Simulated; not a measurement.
# Si2Tm, PBE0: a self-consistent calculation at fixed positions

Program: an electronic-structure code (development build), plane waves with its own PAW datasets. The cell is a known structure type with other elements put in, at an estimated volume. It was generated, and needn't be a real material.

## Input

Lengths are in Å, energies in eV and positions fractional. Keys for the starting density, mixing and convergence are left out.

```yaml
crystal:
  lattice:
    - [1.928211, 3.339755, 0.0]
    - [-1.928211, 3.339755, 0.0]
    - [0.0, 0.0, 4.265667]
  atoms:
    - { symbol: Si, position: [0.3333, 0.3334, 0.5] }
    - { symbol: Si, position: [0.6666, 0.6667, 0.5] }
    - { symbol: Tm, position: [0.0, 0.0, 0.0] }
kpoints:
  mp_grid: { grid: [3, 3, 3], shift: [0, 0, 0] }
magnetization:
  spin_polarized: false
scf:
  occupations: { method: fermi_dirac }
hamiltonian:
  pseudopotentials: { kind: paw }
  xc: pbe0
basis:
  ecutwfc: 420
```

## Result

The hybrid ran on the mesh above. Its free energy and density were then corrected to a 5×5×4 mesh, by adding the change that a PBE run showed between the two meshes.

- Free energy: -14180.9659 eV per cell, -4726.9886 eV per atom (its zero depends on the PAW datasets)
- Valence electrons: 31
- Spin: not polarised

Electrons near each atom are the smooth valence density's integral over a sphere (radii in Å: Si 1.40, Tm 1.40). The spheres may overlap, only waves up to 11 Å⁻¹ are summed, and the values aren't ionic charges.

| Atom | Electrons |
|---|---|
| Si 1 | 3.89 |
| Si 2 | 3.89 |
| Tm 3 | 20.84 |

Long-wave Fourier components of the smooth valence density, as its integral over the cell times exp(-iG·r), in electrons:

| h k l | d, Å | Re | Im |
|---|---|---|---|
| 0 0 1 | 4.266 | 14.2 | 0.00 |
| 0 1 0 | 3.340 | 15.2 | 0.00 |
| 1 0 0 | 3.340 | 15.2 | 0.00 |
| 1 1 0 | 3.340 | 15.2 | 0.00 |
| 0 1 1 | 2.630 | 15.1 | 0.00 |
| 0 1 -1 | 2.630 | 15.1 | 0.00 |
| 1 0 1 | 2.630 | 15.1 | 0.00 |
| 1 0 -1 | 2.630 | 15.1 | 0.00 |
| 1 1 1 | 2.630 | 15.1 | 0.00 |
| 1 1 -1 | 2.630 | 15.1 | 0.00 |
| 0 0 2 | 2.133 | 12.6 | 0.00 |
| 1 -1 0 | 1.928 | 11.1 | 0.00 |
| 1 2 0 | 1.928 | 11.1 | 0.00 |
| 2 1 0 | 1.928 | 11.1 | 0.00 |

A later search on this cell and these settings reached a state 113 meV per atom lower, so the state above isn't the ground state.
